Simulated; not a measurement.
# Bi4MnS7F, a composed functional: a self-consistent calculation at fixed positions

Program: an electronic-structure code (development build), plane waves with its own PAW datasets. The cell is a crystal's, with a point defect. It was generated, and needn't be a real material.

## Input

Lengths are in Å, energies in eV and positions fractional. Keys for the starting density, mixing and convergence are left out.

```yaml
crystal:
  lattice:
    - [-0.002496, 4.118161, -0.001264]
    - [6.696688, -2.063141, 0.01202]
    - [3.1038, 0.001748, -11.83989]
  atoms:
    - { symbol: Bi, position: [0.133451, 0.240193, 0.068549] }
    - { symbol: Bi, position: [0.888306, 0.751607, 0.927289] }
    - { symbol: Bi, position: [0.309589, 0.635392, 0.342458] }
    - { symbol: Bi, position: [0.719741, 0.347986, 0.65536] }
    - { symbol: Mn, position: [0.986432, 0.002575, 0.5082] }
    - { symbol: S, position: [0.923037, 0.923486, 0.300491] }
    - { symbol: S, position: [0.024241, 0.039667, 0.692299] }
    - { symbol: S, position: [0.245413, 0.521094, 0.849286] }
    - { symbol: S, position: [0.730418, 0.487409, 0.137818] }
    - { symbol: S, position: [0.335627, 0.697383, 0.554874] }
    - { symbol: S, position: [0.630468, 0.298755, 0.4537] }
    - { symbol: S, position: [0.546237, 0.000898, 0.002766] }
    - { symbol: F, position: [0.549166, 0.04034, 0.216893] }
kpoints:
  mp_grid: { grid: [5, 3, 2], shift: [0.5, 0.0, 0.0] }
magnetization:
  spin_polarized: false
scf:
  occupations: { method: cold, width: 0.0161 }
  lower_state_search: "off"
hamiltonian:
  pseudopotentials: { kind: paw }
  xc:
    exchange: { pbe: { weight: 1.0, kappa: 0.999, mu: 0.1061 } }
    correlation: pbesol
basis:
  ecutwfc: 420
```

## Result

- Free energy: -59675.6199 eV per cell, -4590.4323 eV per atom (its zero depends on the PAW datasets)
- Energy extrapolated to zero smearing: -59675.6201 eV per cell
- Valence electrons: 124
- k-points at the start of the run: 16
- Spin: not polarised

Electrons near each atom are the smooth valence density's integral over a sphere (radii in Å: Bi 1.40, Mn 1.40, S 1.32, F 0.96). The spheres may overlap, only waves up to 11 Å⁻¹ are summed, and the values aren't ionic charges.

| Atom | Electrons |
|---|---|
| Bi 1 | 12.55 |
| Bi 2 | 12.59 |
| Bi 3 | 12.60 |
| Bi 4 | 12.60 |
| Mn 5 | 13.95 |
| S 6 | 5.12 |
| S 7 | 5.19 |
| S 8 | 5.12 |
| S 9 | 5.13 |
| S 10 | 5.09 |
| S 11 | 5.14 |
| S 12 | 5.17 |
| F 13 | 6.62 |

Long-wave Fourier components of the smooth valence density, as its integral over the cell times exp(-iG·r), in electrons:

| h k l | d, Å | Re | Im |
|---|---|---|---|
| 0 0 1 | 11.845 | -5.03 | -5.40 |
| 0 1 0 | 6.479 | 6.58 | -1.36 |
| 0 1 1 | 6.404 | -0.51 | -4.83 |
| 0 0 2 | 5.923 | 16.1 | -4.89 |
| 0 1 -1 | 5.163 | -7.28 | 5.16 |
| 0 1 2 | 5.051 | -21.7 | -5.80 |
| 0 0 3 | 3.948 | 7.79 | 7.10 |
| 1 -1 0 | 3.926 | 7.55 | 2.78 |
| 1 0 0 | 3.923 | 13.1 | 4.13 |
| 0 1 -2 | 3.909 | 38.1 | 4.73 |
| 0 1 3 | 3.827 | -31.1 | 7.27 |
| 1 -1 -1 | 3.814 | -7.50 | -5.40 |
| 1 0 1 | 3.813 | -9.08 | 8.54 |
| 1 -1 1 | 3.645 | 14.1 | 1.55 |

This state isn't known to be the ground state.
